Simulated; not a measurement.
# Si2, a composed functional: a self-consistent calculation at fixed positions

Program: an electronic-structure code (development build), plane waves with its own PAW datasets. The cell is a known structure type with other elements put in, then strained and with its atoms displaced. It was generated, and needn't be a real material.

## Input

Lengths are in Å, energies in eV and positions fractional. Keys for the starting density, mixing and convergence are left out.

```yaml
crystal:
  lattice:
    - [-0.022661, 2.563272, 2.671422]
    - [2.647865, -0.041686, 2.690446]
    - [2.682854, 2.617286, -0.076675]
  atoms:
    - { symbol: Si, position: [0.998887, 0.971882, 0.014883] }
    - { symbol: Si, position: [0.247873, 0.25319, 0.256392] }
kpoints:
  mp_grid: { grid: [6, 6, 6], shift: [0.5, 0.5, 0.0] }
magnetization:
  spin_polarized: false
scf:
  occupations: { method: fermi_dirac, width: 0.0614 }
  lower_state_search: "off"
hamiltonian:
  pseudopotentials: { kind: paw }
  xc: { exchange: rpbe, correlation: lyp }
basis:
  ecutwfc: 420
```

## Result

- Free energy: -1279.2740 eV per cell, -639.6370 eV per atom (its zero depends on the PAW datasets)
- Energy extrapolated to zero smearing: -1279.2739 eV per cell
- Valence electrons: 8
- k-points at the start of the run: 108
- Spin: not polarised

Electrons near each atom are the smooth valence density's integral over a sphere (radii in Å: Si 1.40). The spheres may overlap, only waves up to 11 Å⁻¹ are summed, and the values aren't ionic charges.

| Atom | Electrons |
|---|---|
| Si 1 | 3.74 |
| Si 2 | 3.74 |

Long-wave Fourier components of the smooth valence density, as its integral over the cell times exp(-iG·r), in electrons:

| h k l | d, Å | Re | Im |
|---|---|---|---|
| 0 0 1 | 3.144 | 1.26 | -1.44 |
| 0 1 0 | 3.091 | 1.23 | -1.05 |
| 1 0 0 | 3.060 | 1.24 | -1.21 |
| 1 1 1 | 3.027 | 1.22 | 1.28 |
| 1 1 0 | 2.717 | -0.01 | 0.15 |
| 0 1 1 | 2.676 | 0.00 | 0.09 |
| 1 0 1 | 2.610 | 0.00 | -0.05 |
| 1 0 -1 | 1.927 | -0.03 | 0.00 |
| 0 1 -1 | 1.917 | -0.07 | -0.01 |
| 1 2 1 | 1.887 | -0.12 | -0.01 |
| 1 1 2 | 1.872 | -0.09 | 0.00 |
| 1 -1 0 | 1.865 | -0.17 | 0.01 |
| 2 1 1 | 1.849 | -0.13 | 0.00 |
| 1 1 -1 | 1.657 | -0.29 | 0.21 |

This state isn't known to be the ground state.
